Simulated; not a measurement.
# NdSi2Ir2, r2SCAN: a self-consistent calculation at fixed positions

Program: an electronic-structure code (development build), plane waves with its own PAW datasets. The cell is a known structure type with other elements put in, at an estimated volume. It was generated, and needn't be a real material.

## Input

Lengths are in Å, energies in eV and positions fractional. Keys for the starting density, mixing and convergence are left out.

```yaml
crystal:
  lattice:
    - [0.0, 3.997387, 0.0]
    - [3.997387, 0.0, 0.0]
    - [1.998694, 1.998694, -4.958958]
  atoms:
    - { symbol: Nd, position: [0.0, 0.0, 0.0] }
    - { symbol: Si, position: [0.3739, 0.3739, 0.2522] }
    - { symbol: Si, position: [0.6261, 0.6261, 0.7478] }
    - { symbol: Ir, position: [0.75, 0.25, 0.5] }
    - { symbol: Ir, position: [0.25, 0.75, 0.5] }
kpoints:
  mp_grid: { grid: [5, 5, 4], shift: [0.5, 0.5, 0.5] }
magnetization:
  spin_polarized: false
scf:
  occupations: { method: methfessel_paxton, width: 0.2228 }
  lower_state_search: standard
hamiltonian:
  pseudopotentials: { kind: paw }
  xc: r2scan
basis:
  ecutwfc: 500
```

## Result

- Free energy: -32523.5144 eV per cell, -6504.7029 eV per atom (its zero depends on the PAW datasets)
- Energy extrapolated to zero smearing: -32523.5057 eV per cell
- Valence electrons: 56
- k-points at the start of the run: 30
- Spin: not polarised

Electrons near each atom are the smooth valence density's integral over a sphere (radii in Å: Nd 1.40, Si 1.40, Ir 1.40). The spheres may overlap, only waves up to 11 Å⁻¹ are summed, and the values aren't ionic charges.

| Atom | Electrons |
|---|---|
| Nd 1 | 11.62 |
| Si 2 | 4.29 |
| Si 3 | 4.29 |
| Ir 4 | 16.49 |
| Ir 5 | 16.49 |

Long-wave Fourier components of the smooth valence density, as its integral over the cell times exp(-iG·r), in electrons:

| h k l | d, Å | Re | Im |
|---|---|---|---|
| 0 0 1 | 4.959 | -17.5 | 0.00 |
| 0 1 0 | 3.708 | 5.79 | 0.00 |
| 0 1 1 | 3.708 | 5.79 | 0.00 |
| 1 0 0 | 3.708 | 5.79 | 0.00 |
| 1 0 1 | 3.708 | 5.79 | 0.00 |
| 1 1 1 | 2.827 | -11.0 | 0.00 |
| 1 -1 0 | 2.827 | -11.0 | 0.00 |
| 0 1 2 | 2.548 | 6.02 | 0.00 |
| 0 1 -1 | 2.548 | 6.02 | 0.00 |
| 1 0 2 | 2.548 | 6.02 | 0.00 |
| 1 0 -1 | 2.548 | 6.02 | 0.00 |
| 0 0 2 | 2.479 | 19.6 | 0.00 |
| 1 1 0 | 2.456 | 20.5 | 0.00 |
| 1 1 2 | 2.456 | 20.5 | 0.00 |

This state isn't known to be the ground state.
